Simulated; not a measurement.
# DyRu2Si2, PBE: a self-consistent calculation at fixed positions

Program: an electronic-structure code (development build), plane waves with its own PAW datasets. The cell is strained, with displaced atoms. It was generated, and needn't be a real material.

## Input

Lengths are in Å, energies in eV and positions fractional. Keys for the starting density, mixing and convergence are left out.

```yaml
crystal:
  lattice:
    - [0.03128, 4.142122, -0.006454]
    - [4.15207, 0.03128, -0.002315]
    - [2.094308, 2.094043, -4.719363]
  atoms:
    - { symbol: Dy, position: [0.994294, 0.995918, 0.999368] }
    - { symbol: Ru, position: [0.763032, 0.228775, 0.519516] }
    - { symbol: Ru, position: [0.243946, 0.750063, 0.510888] }
    - { symbol: Si, position: [0.352705, 0.355785, 0.303576] }
    - { symbol: Si, position: [0.663119, 0.663606, 0.698109] }
  symmetry: { detect: false, time_reversal: true }
kpoints:
  mp_grid: { grid: [5, 5, 4], shift: [0.5, 0.0, 0.0] }
magnetization:
  spin_polarized: true
scf:
  occupations: { method: cold, width: 0.12 }
  lower_state_search: "off"
hamiltonian:
  pseudopotentials: { kind: paw }
  xc: pbe
basis:
  ecutwfc: 420
```

## Result

- Free energy: -23637.6396 eV per cell, -4727.5279 eV per atom (its zero depends on the PAW datasets)
- Energy extrapolated to zero smearing: -23637.6416 eV per cell
- Valence electrons: 60
- k-points at the start of the run: 51
- Spin: collinear
- Total spin moment of the cell: about 4.7 μB

Electrons near each atom are the smooth valence density's integral over a sphere (radii in Å: Dy 1.40, Ru 1.40, Si 1.40). The spheres may overlap, only waves up to 11 Å⁻¹ are summed, and the values aren't ionic charges. The spin moments are the program's own, from other spheres that don't overlap.

| Atom | Electrons | Spin moment, μB |
|---|---|---|
| Dy 1 | 17.80 | 4.67 |
| Ru 2 | 15.79 | 0.01 |
| Ru 3 | 15.77 | 0.01 |
| Si 4 | 4.18 | -0.01 |
| Si 5 | 4.48 | -0.01 |

Long-wave Fourier components of the smooth valence density, as its integral over the cell times exp(-iG·r), in electrons:

| h k l | d, Å | Re | Im |
|---|---|---|---|
| 0 0 1 | 4.715 | -11.3 | 2.56 |
| 0 1 1 | 3.801 | 11.5 | 0.61 |
| 0 1 0 | 3.798 | 14.1 | 0.61 |
| 1 0 1 | 3.796 | 10.3 | 0.94 |
| 1 0 0 | 3.788 | 13.9 | 0.60 |
| 1 1 1 | 2.954 | -4.66 | 1.53 |
| 1 -1 0 | 2.910 | -4.37 | 1.84 |
| 1 0 2 | 2.508 | 13.8 | 0.01 |
| 0 1 2 | 2.507 | 12.2 | 0.24 |
| 1 1 2 | 2.507 | 26.3 | -1.52 |
| 0 1 -1 | 2.505 | 10.5 | -0.07 |
| 1 1 0 | 2.500 | 26.3 | 1.44 |
| 1 0 -1 | 2.500 | 11.4 | 0.26 |
| 1 -1 1 | 2.478 | 25.7 | -2.72 |

This state isn't known to be the ground state. An open f shell has many self-consistent states, and a run often ends in a higher one.
